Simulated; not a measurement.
# Mn4O8H4, PBE +U: a self-consistent calculation at fixed positions

Program: an electronic-structure code (development build), plane waves with its own PAW datasets. The cell is a known structure type with other elements put in, at an estimated volume. It was generated, and needn't be a real material.

## Input

Lengths are in Å, energies in eV and positions fractional. Keys for the starting density, mixing and convergence are left out.

```yaml
crystal:
  lattice:
    - [10.0614737, 0.0, 0.0]
    - [0.0, 3.05640554, 0.0]
    - [0.0, 0.0, 4.65350236]
  atoms:
    - { symbol: Mn, position: [0.8524, 0.25, 0.0516], spin: 4.5 }
    - { symbol: Mn, position: [0.6476, 0.75, 0.5516], spin: -4.5 }
    - { symbol: Mn, position: [0.3524, 0.25, 0.4484], spin: 4.5 }
    - { symbol: Mn, position: [0.1476, 0.75, 0.9484], spin: -4.5 }
    - { symbol: O, position: [0.2028, 0.25, 0.7069] }
    - { symbol: O, position: [0.2972, 0.75, 0.2069] }
    - { symbol: O, position: [0.7028, 0.25, 0.7931] }
    - { symbol: O, position: [0.7972, 0.75, 0.2931] }
    - { symbol: O, position: [0.0519, 0.25, 0.205] }
    - { symbol: O, position: [0.4481, 0.75, 0.705] }
    - { symbol: O, position: [0.5519, 0.25, 0.295] }
    - { symbol: O, position: [0.9481, 0.75, 0.795] }
    - { symbol: H, position: [0.082, 0.25, 0.409] }
    - { symbol: H, position: [0.418, 0.75, 0.909] }
    - { symbol: H, position: [0.582, 0.25, 0.091] }
    - { symbol: H, position: [0.918, 0.75, 0.591] }
kpoints:
  mp_grid: { grid: [2, 6, 4], shift: [0.0, 0.0, 0.0] }
magnetization:
  spin_polarized: true
scf:
  occupations: { method: fermi_dirac }
hamiltonian:
  pseudopotentials: { kind: paw }
  xc: pbe
  hubbard:
    projectors: all-electron-ortho-atomic
    sites: [{ species: Mn, l: d, u: 3.28, j: 0.44 }]
basis:
  ecutwfc: 420
```

## Result

- Free energy: -20195.5746 eV per cell, -1262.2234 eV per atom (its zero depends on the PAW datasets)
- Energy extrapolated to zero smearing: -20195.5141 eV per cell
- Valence electrons: 112
- k-points at the start of the run: 24
- Spin: collinear
- Total spin moment of the cell: about -16.0 μB

Electrons near each atom are the smooth valence density's integral over a sphere (radii in Å: Mn 1.40, O 0.95, H 0.66). The spheres may overlap, only waves up to 11 Å⁻¹ are summed, and the values aren't ionic charges. The spin moments are the program's own, from other spheres that don't overlap.

| Atom | Electrons | Spin moment, μB |
|---|---|---|
| Mn 1 | 14.70 | -3.47 |
| Mn 2 | 14.70 | -3.47 |
| Mn 3 | 14.70 | -3.47 |
| Mn 4 | 14.70 | -3.47 |
| O 5 | 5.71 | 0.08 |
| O 6 | 5.71 | 0.08 |
| O 7 | 5.71 | 0.08 |
| O 8 | 5.71 | 0.08 |
| O 9 | 5.84 | 0.01 |
| O 10 | 5.84 | 0.01 |
| O 11 | 5.84 | 0.01 |
| O 12 | 5.84 | 0.01 |
| H 13 | 0.98 | 0.00 |
| H 14 | 0.98 | 0.00 |
| H 15 | 0.98 | 0.00 |
| H 16 | 0.98 | 0.00 |

Long-wave Fourier components of the smooth valence density, as its integral over the cell times exp(-iG·r), in electrons:

| h k l | d, Å | Re | Im |
|---|---|---|---|
| 2 0 0 | 5.031 | -13.5 | 0.00 |
| 1 0 1 | 4.224 | 29.2 | 0.00 |
| 1 0 -1 | 4.224 | 29.2 | 0.00 |
| 2 0 1 | 3.416 | 11.4 | 0.00 |
| 2 0 -1 | 3.416 | -11.4 | 0.00 |
| 3 0 1 | 2.721 | -28.1 | 0.00 |
| 3 0 -1 | 2.721 | -28.1 | 0.00 |
| 2 1 0 | 2.612 | 15.6 | 0.00 |
| 2 -1 0 | 2.612 | -15.6 | 0.00 |
| 0 1 1 | 2.555 | -12.6 | 0.00 |
| 0 1 -1 | 2.555 | 12.6 | 0.00 |
| 4 0 0 | 2.515 | -21.6 | 0.00 |
| 1 1 1 | 2.476 | 30.7 | 0.00 |
| 1 1 -1 | 2.476 | 30.7 | 0.00 |

This state isn't known to be the ground state.
